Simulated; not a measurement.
# Mn2P2, r2SCAN: a self-consistent calculation at fixed positions

Program: an electronic-structure code (development build), plane waves with its own PAW datasets. The cell is a known structure type with other elements put in, at an estimated volume. It was generated, and needn't be a real material.

## Input

Lengths are in Å, energies in eV and positions fractional. Keys for the starting density, mixing and convergence are left out.

```yaml
crystal:
  lattice:
    - [2.52386147, 2.52386147, 0.0]
    - [-2.52386147, 2.52386147, 0.0]
    - [0.0, 0.0, 5.04772295]
  atoms:
    - { symbol: Mn, position: [0.0, 0.0, 0.0], spin: 4.0 }
    - { symbol: Mn, position: [0.5, 0.5, 0.5], spin: 4.0 }
    - { symbol: P, position: [0.0, 0.0, 0.5] }
    - { symbol: P, position: [0.5, 0.5, 0.0] }
kpoints:
  mp_grid: { grid: [5, 5, 4], shift: [0.0, 0.0, 0.0] }
magnetization:
  spin_polarized: true
scf:
  occupations: { method: fermi_dirac, width: 0.0327 }
hamiltonian:
  pseudopotentials: { kind: paw }
  xc: r2scan
basis:
  ecutwfc: 500
```

## Result

- Free energy: -9328.1180 eV per cell, -2332.0295 eV per atom (its zero depends on the PAW datasets)
- Energy extrapolated to zero smearing: -9328.1151 eV per cell
- Valence electrons: 40
- k-points at the start of the run: 18
- Spin: collinear
- Total spin moment of the cell: about 7.9 μB

Electrons near each atom are the smooth valence density's integral over a sphere (radii in Å: Mn 1.40, P 1.39). The spheres may overlap, only waves up to 11 Å⁻¹ are summed, and the values aren't ionic charges. The spin moments are the program's own, from other spheres that don't overlap.

| Atom | Electrons | Spin moment, μB |
|---|---|---|
| Mn 1 | 14.24 | 3.86 |
| Mn 2 | 14.24 | 3.86 |
| P 3 | 4.66 | -0.13 |
| P 4 | 4.66 | -0.13 |

Long-wave Fourier components of the smooth valence density, as the integral over the cell of the density times exp(-iG·r), in electrons:

| h k l | d, Å | Re | Im |
|---|---|---|---|
| 0 1 1 | 2.914 | 16.9 | 0.00 |
| 0 1 -1 | 2.914 | 16.9 | 0.00 |
| 1 0 1 | 2.914 | 16.9 | 0.00 |
| 1 0 -1 | 2.914 | 16.9 | 0.00 |
| 0 0 2 | 2.524 | 20.6 | 0.00 |
| 1 1 0 | 2.524 | 20.5 | 0.00 |
| 1 -1 0 | 2.524 | 20.5 | 0.00 |
| 1 1 2 | 1.785 | 13.3 | 0.00 |
| 1 1 -2 | 1.785 | 13.3 | 0.00 |
| 1 -1 2 | 1.785 | 13.3 | 0.00 |
| 1 -1 -2 | 1.785 | 13.3 | 0.00 |
| 2 0 0 | 1.785 | 13.3 | 0.00 |
| 0 2 0 | 1.785 | 13.3 | 0.00 |
| 0 1 3 | 1.522 | 11.2 | 0.00 |

This state isn't known to be the ground state.
